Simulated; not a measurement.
# Se2Cd2, PBE: a self-consistent calculation at fixed positions

Program: an electronic-structure code (development build), plane waves with its own PAW datasets. The cell is a crystal's, with a point defect. It was generated, and needn't be a real material.

## Input

Lengths are in Å, energies in eV and positions fractional. Keys for the starting density, mixing and convergence are left out.

```yaml
crystal:
  lattice:
    - [2.141919, 3.615778, 0.050136]
    - [-2.121759, 3.604138, -0.031056]
    - [0.132507, 0.017978, 6.862916]
  atoms:
    - { symbol: Se, position: [0.678605, 0.657212, 0.000641] }
    - { symbol: Cd, position: [0.322857, 0.333131, 0.493969] }
    - { symbol: Cd, position: [0.665841, 0.67773, 0.365348] }
    - { symbol: Se, position: [0.353747, 0.301137, 0.880383] }
kpoints:
  mp_grid: { grid: [5, 5, 3], shift: [0.0, 0.5, 0.0] }
magnetization:
  spin_polarized: false
scf:
  occupations: { method: gaussian, width: 0.0972 }
  lower_state_search: "off"
hamiltonian:
  pseudopotentials: { kind: paw }
  xc: pbe
basis:
  ecutwfc: 420
```

## Result

- Free energy: -27445.2005 eV per cell, -6861.3001 eV per atom (its zero depends on the PAW datasets)
- Energy extrapolated to zero smearing: -27445.1933 eV per cell
- Valence electrons: 72
- k-points at the start of the run: 38
- Spin: not polarised

Electrons near each atom are the smooth valence density's integral over a sphere (radii in Å: Se 1.40, Cd 1.40). The spheres may overlap, only waves up to 11 Å⁻¹ are summed, and the values aren't ionic charges.

| Atom | Electrons |
|---|---|
| Se 1 | 15.01 |
| Cd 2 | 18.92 |
| Cd 3 | 18.98 |
| Se 4 | 14.96 |

Long-wave Fourier components of the smooth valence density, as its integral over the cell times exp(-iG·r), in electrons:

| h k l | d, Å | Re | Im |
|---|---|---|---|
| 0 0 1 | 6.859 | -5.10 | -4.46 |
| 1 0 0 | 3.678 | -26.9 | 0.78 |
| 0 1 0 | 3.661 | -24.6 | -0.90 |
| 1 1 0 | 3.610 | -29.6 | -0.40 |
| 0 0 2 | 3.429 | 25.3 | 27.2 |
| 1 0 1 | 3.291 | 15.9 | 9.14 |
| 0 1 -1 | 3.271 | -14.2 | 2.93 |
| 1 1 1 | 3.201 | -12.1 | -4.92 |
| 1 0 -1 | 3.195 | -13.7 | 7.23 |
| 0 1 1 | 3.190 | 18.5 | 7.80 |
| 1 1 -1 | 3.188 | 17.1 | -8.52 |
| 1 0 2 | 2.554 | -10.7 | -15.8 |
| 0 1 -2 | 2.542 | -10.2 | 4.52 |
| 1 1 2 | 2.493 | -9.90 | -8.95 |

This state isn't known to be the ground state.
